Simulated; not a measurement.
# U2Te2, PBE: a self-consistent calculation at fixed positions

Program: an electronic-structure code (development build), plane waves with its own PAW datasets. The cell matches entry 9008763 of the Crystallography Open Database, at 1.042 times its volume per atom.

## Input

Lengths are in Å, energies in eV and positions fractional. Keys for the starting density, mixing and convergence are left out.

```yaml
crystal:
  lattice:
    - [0.0, 3.12424892, 3.12424892]
    - [3.12424892, 0.0, 3.12424892]
    - [6.24849784, 6.24849784, 0.0]
  atoms:
    - { symbol: U, position: [0.0, 0.0, 0.0] }
    - { symbol: U, position: [0.0, 0.0, 0.5] }
    - { symbol: Te, position: [0.5, 0.5, 0.25] }
    - { symbol: Te, position: [0.5, 0.5, 0.75] }
kpoints:
  mp_grid: { grid: [5, 5, 3], shift: [0.5, 0.5, 0.5] }
magnetization:
  spin_polarized: true
scf:
  occupations: { method: fermi_dirac, width: 0.0359 }
hamiltonian:
  pseudopotentials: { kind: paw }
  xc: pbe
basis:
  ecutwfc: 420
```

## Result

- Free energy: -42142.6315 eV per cell, -10535.6579 eV per atom (its zero depends on the PAW datasets)
- Energy extrapolated to zero smearing: -42142.6056 eV per cell
- Valence electrons: 60
- k-points at the start of the run: 38 (the crystal's symmetry wasn't imposed)
- Spin: collinear
- Total spin moment of the cell: about 6.3 μB

Electrons near each atom are the smooth valence density's integral over a sphere (radii in Å: U 1.40, Te 1.40). The spheres may overlap, only waves up to 11 Å⁻¹ are summed, and the values aren't ionic charges. The spin moments are the program's own, from other spheres that don't overlap.

| Atom | Electrons | Spin moment, μB |
|---|---|---|
| U 1 | 10.92 | 2.66 |
| U 2 | 10.92 | 2.66 |
| Te 3 | 14.31 | -0.04 |
| Te 4 | 14.31 | -0.04 |

Long-wave Fourier components of the smooth valence density, as the integral over the cell of the density times exp(-iG·r), in electrons:

| h k l | d, Å | Re | Im |
|---|---|---|---|
| 0 0 2 | 3.608 | -7.41 | 0.00 |
| 0 1 0 | 3.608 | -7.42 | 0.00 |
| 1 0 0 | 3.608 | -7.42 | 0.00 |
| 1 1 2 | 3.608 | -7.41 | 0.00 |
| 0 1 2 | 3.124 | 31.2 | 0.00 |
| 1 0 2 | 3.124 | 31.2 | 0.00 |
| 1 1 0 | 3.124 | 31.2 | 0.00 |
| 0 1 -2 | 2.209 | 19.5 | 0.00 |
| 1 0 -2 | 2.209 | 19.5 | 0.00 |
| 1 1 4 | 2.209 | 19.5 | 0.00 |
| 1 2 2 | 2.209 | 19.5 | 0.00 |
| 1 -1 0 | 2.209 | 19.5 | 0.00 |
| 2 1 2 | 2.209 | 19.5 | 0.00 |
| 0 1 4 | 1.884 | -7.41 | 0.00 |

This state isn't known to be the ground state. An open f shell has many self-consistent states, and a run often ends in a higher one.
